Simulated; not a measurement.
# Ta2Zn4, r2SCAN +U with spin-orbit coupling: a self-consistent calculation at fixed positions

Program: an electronic-structure code (development build), plane waves with its own PAW datasets. The cell is a known structure type with other elements put in, at an estimated volume. It was generated, and needn't be a real material.

## Input

Lengths are in Å, energies in eV and positions fractional. Keys for the starting density, mixing and convergence are left out.

```yaml
crystal:
  lattice:
    - [0.0, 3.555457, 3.555457]
    - [3.555457, 0.0, 3.555457]
    - [3.555457, 3.555457, 0.0]
  atoms:
    - { symbol: Ta, position: [0.0, 0.0, 0.0] }
    - { symbol: Ta, position: [0.25, 0.25, 0.25] }
    - { symbol: Zn, position: [0.625, 0.625, 0.625] }
    - { symbol: Zn, position: [0.125, 0.625, 0.625] }
    - { symbol: Zn, position: [0.625, 0.625, 0.125] }
    - { symbol: Zn, position: [0.625, 0.125, 0.625] }
kpoints:
  mp_grid: { grid: [5, 5, 5], shift: [0.0, 0.0, 0.0] }
magnetization:
  noncollinear: true
  spin_orbit: true
scf:
  occupations: { method: fermi_dirac }
hamiltonian:
  pseudopotentials: { kind: paw_fr }
  xc: r2scan
  hubbard:
    projectors: all-electron-ortho-atomic
    sites: [{ species: Zn, l: d, u: 8.63, j: 0.78 }]
    double_counting: amf
basis:
  ecutwfc: 500
```

## Result

- Free energy: -33135.5466 eV per cell, -5522.5911 eV per atom (its zero depends on the PAW datasets)
- Energy extrapolated to zero smearing: -33135.5012 eV per cell
- Valence electrons: 74
- k-points at the start of the run: 10
- Spin: spinor wavefunctions, with every site's spin moment under 0.01 μB

Electrons near each atom are the smooth valence density's integral over a sphere (radii in Å: Ta 1.40, Zn 1.40). The spheres may overlap, only waves up to 11 Å⁻¹ are summed, and the values aren't ionic charges.

| Atom | Electrons |
|---|---|
| Ta 1 | 10.89 |
| Ta 2 | 10.89 |
| Zn 3 | 11.70 |
| Zn 4 | 11.70 |
| Zn 5 | 11.70 |
| Zn 6 | 11.70 |

Eigenvalues of the Hubbard occupation matrices (spin and orbital together):

- Zn 3 3d: 0.99 0.99 0.99 0.99 0.99 0.99 1.00 1.00 1.00 1.00
- Zn 4 3d: 0.99 0.99 0.99 0.99 0.99 0.99 1.00 1.00 1.00 1.00
- Zn 5 3d: 0.99 0.99 0.99 0.99 0.99 0.99 1.00 1.00 1.00 1.00
- Zn 6 3d: 0.99 0.99 0.99 0.99 0.99 0.99 1.00 1.00 1.00 1.00

Long-wave Fourier components of the smooth valence density, as its integral over the cell times exp(-iG·r), in electrons:

| h k l | d, Å | Re | Im |
|---|---|---|---|
| 0 0 1 | 4.106 | -4.97 | 4.97 |
| 0 1 0 | 4.106 | -4.97 | 4.97 |
| 1 0 0 | 4.106 | -4.97 | 4.97 |
| 1 1 1 | 4.106 | -4.97 | -4.97 |
| 1 2 1 | 2.514 | 10.2 | 0.00 |
| 2 1 1 | 2.514 | 10.2 | 0.00 |
| 0 1 -1 | 2.514 | 10.2 | 0.00 |
| 1 0 -1 | 2.514 | 10.2 | 0.00 |
| 1 1 2 | 2.514 | 10.2 | 0.00 |
| 1 -1 0 | 2.514 | 10.2 | 0.00 |
| 0 1 2 | 2.144 | 13.4 | 13.4 |
| 0 2 1 | 2.144 | 13.4 | 13.4 |
| 1 0 2 | 2.144 | 13.4 | 13.4 |
| 1 1 -1 | 2.144 | 13.4 | -13.4 |

This state isn't known to be the ground state.
